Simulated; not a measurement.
# As4Sn4Na4, RPBE with spin-orbit coupling: a self-consistent calculation at fixed positions

Program: an electronic-structure code (development build), plane waves with its own PAW datasets. The cell is a known structure type with other elements put in, at an estimated volume. It was generated, and needn't be a real material.

## Input

Lengths are in Å, energies in eV and positions fractional. Keys for the starting density, mixing and convergence are left out.

```yaml
crystal:
  lattice:
    - [7.485026, 0.0, 0.0]
    - [0.0, 8.097765, 0.0]
    - [0.0, 0.0, 4.535469]
  atoms:
    - { symbol: As, position: [0.2067, 0.3697, 0.25] }
    - { symbol: As, position: [0.7933, 0.6303, 0.75] }
    - { symbol: As, position: [0.7067, 0.1303, 0.25] }
    - { symbol: As, position: [0.2933, 0.8697, 0.75] }
    - { symbol: Sn, position: [0.342, 0.0597, 0.25] }
    - { symbol: Sn, position: [0.658, 0.9403, 0.75] }
    - { symbol: Sn, position: [0.842, 0.4403, 0.25] }
    - { symbol: Sn, position: [0.158, 0.5597, 0.75] }
    - { symbol: Na, position: [0.489, 0.664, 0.25] }
    - { symbol: Na, position: [0.511, 0.336, 0.75] }
    - { symbol: Na, position: [0.989, 0.836, 0.25] }
    - { symbol: Na, position: [0.011, 0.164, 0.75] }
kpoints:
  mp_grid: { grid: [3, 3, 4], shift: [0.0, 0.5, 0.0] }
magnetization:
  noncollinear: true
  spin_orbit: true
scf:
  occupations: { method: fermi_dirac }
hamiltonian:
  pseudopotentials: { kind: paw_fr }
  xc: rpbe
basis:
  ecutwfc: 420
```

## Result

- Free energy: -49545.2474 eV per cell, -4128.7706 eV per atom (its zero depends on the PAW datasets)
- Energy extrapolated to zero smearing: -49545.1865 eV per cell
- Valence electrons: 152
- k-points at the start of the run: 12
- Spin: spinor wavefunctions, with every site's spin moment under 0.01 μB

Electrons near each atom are the smooth valence density's integral over a sphere (radii in Å: As 1.40, Sn 1.40, Na 1.40). The spheres may overlap, only waves up to 11 Å⁻¹ are summed, and the values aren't ionic charges.

| Atom | Electrons |
|---|---|
| As 1 | 14.09 |
| As 2 | 14.09 |
| As 3 | 14.09 |
| As 4 | 14.09 |
| Sn 5 | 12.30 |
| Sn 6 | 12.30 |
| Sn 7 | 12.30 |
| Sn 8 | 12.30 |
| Na 9 | 8.29 |
| Na 10 | 8.29 |
| Na 11 | 8.29 |
| Na 12 | 8.29 |

Long-wave Fourier components of the smooth valence density, as the integral over the cell of the density times exp(-iG·r), in electrons:

| h k l | d, Å | Re | Im |
|---|---|---|---|
| 1 1 0 | 5.497 | -16.8 | 0.00 |
| 1 -1 0 | 5.497 | -16.8 | 0.00 |
| 0 2 0 | 4.049 | 12.4 | 0.00 |
| 0 1 1 | 3.957 | -23.8 | 0.00 |
| 0 1 -1 | 3.957 | 23.8 | 0.00 |
| 2 0 0 | 3.743 | -26.3 | 0.00 |
| 1 2 0 | 3.561 | 19.9 | 0.00 |
| 1 -2 0 | 3.561 | -19.9 | 0.00 |
| 1 1 1 | 3.498 | 1.49 | 0.00 |
| 1 1 -1 | 3.498 | -1.49 | 0.00 |
| 1 -1 1 | 3.498 | 1.49 | 0.00 |
| 1 -1 -1 | 3.498 | -1.49 | 0.00 |
| 2 1 0 | 3.397 | -7.74 | 0.00 |
| 2 -1 0 | 3.397 | 7.74 | 0.00 |

This state isn't known to be the ground state.
